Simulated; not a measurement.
# Li4K4Se4, PBE: a self-consistent calculation at fixed positions

Program: an electronic-structure code (development build), plane waves with its own PAW datasets. The cell is a slab in vacuum. It was generated, and needn't be a real material.

## Input

Lengths are in Å, energies in eV and positions fractional. Keys for the starting density, mixing and convergence are left out.

```yaml
crystal:
  lattice:
    - [4.517759, 0.0, 0.0]
    - [-0.022731, -4.518056, 0.0]
    - [0.0, 0.0, 30.30900987]
  atoms:
    - { symbol: Li, position: [0.214533, 0.753748, 0.28213576] }
    - { symbol: Li, position: [0.242262, 0.72613, 0.51513306] }
    - { symbol: Li, position: [0.754694, 0.207121, 0.28044466] }
    - { symbol: Li, position: [0.761954, 0.270544, 0.51967747] }
    - { symbol: K, position: [0.341433, 0.210476, 0.43546638] }
    - { symbol: K, position: [0.18673, 0.225652, 0.6762157] }
    - { symbol: K, position: [0.712838, 0.742768, 0.376051] }
    - { symbol: K, position: [0.717029, 0.774355, 0.61322128] }
    - { symbol: Se, position: [0.265717, 0.229063, 0.34096662] }
    - { symbol: Se, position: [0.284904, 0.219713, 0.56840706] }
    - { symbol: Se, position: [0.731634, 0.78035, 0.48029857] }
    - { symbol: Se, position: [0.723498, 0.690192, 0.71955534] }
kpoints:
  mp_grid: { grid: [4, 4, 1], shift: [0.5, 0.5, 0.0] }
magnetization:
  spin_polarized: false
scf:
  occupations: { method: fermi_dirac }
  lower_state_search: "off"
hamiltonian:
  pseudopotentials: { kind: paw }
  xc: pbe
efield:
  axis: 3
  dipole_correction: true
basis:
  ecutwfc: 420
```

## Result

- Free energy: -28855.4341 eV per cell, -2404.6195 eV per atom (its zero depends on the PAW datasets)
- Energy extrapolated to zero smearing: -28855.2886 eV per cell
- Valence electrons: 112
- k-points at the start of the run: 8
- Spin: not polarised

Electrons near each atom are the smooth valence density's integral over a sphere (radii in Å: Li 1.40, K 1.40, Se 1.40). The spheres may overlap, only waves up to 11 Å⁻¹ are summed, and the values aren't ionic charges.

| Atom | Electrons |
|---|---|
| Li 1 | 2.37 |
| Li 2 | 2.75 |
| Li 3 | 2.36 |
| Li 4 | 2.75 |
| K 5 | 7.90 |
| K 6 | 7.83 |
| K 7 | 7.89 |
| K 8 | 7.85 |
| Se 9 | 15.00 |
| Se 10 | 15.01 |
| Se 11 | 15.11 |
| Se 12 | 14.73 |

Long-wave Fourier components of the smooth valence density, as the integral over the cell of the density times exp(-iG·r), in electrons:

| h k l | d, Å | Re | Im |
|---|---|---|---|
| 0 0 1 | 30.309 | -74.3 | 5.79 |
| 0 0 2 | 15.155 | 6.95 | 0.80 |
| 0 0 3 | 10.103 | 18.2 | -7.81 |
| 0 0 4 | 7.577 | 2.38 | -1.40 |
| 0 0 5 | 6.062 | -18.1 | 16.4 |
| 0 0 6 | 5.051 | 6.19 | -11.8 |
| 0 1 0 | 4.518 | 5.34 | -0.57 |
| 1 0 0 | 4.518 | -11.2 | 1.39 |
| 0 1 1 | 4.469 | -19.2 | -2.28 |
| 0 1 -1 | 4.469 | 5.52 | 7.96 |
| 1 0 1 | 4.468 | -4.21 | 3.05 |
| 1 0 -1 | 4.468 | 22.7 | 0.45 |
| 0 0 7 | 4.330 | 7.88 | -13.2 |
| 0 1 2 | 4.330 | 9.90 | 0.30 |

This state isn't known to be the ground state.
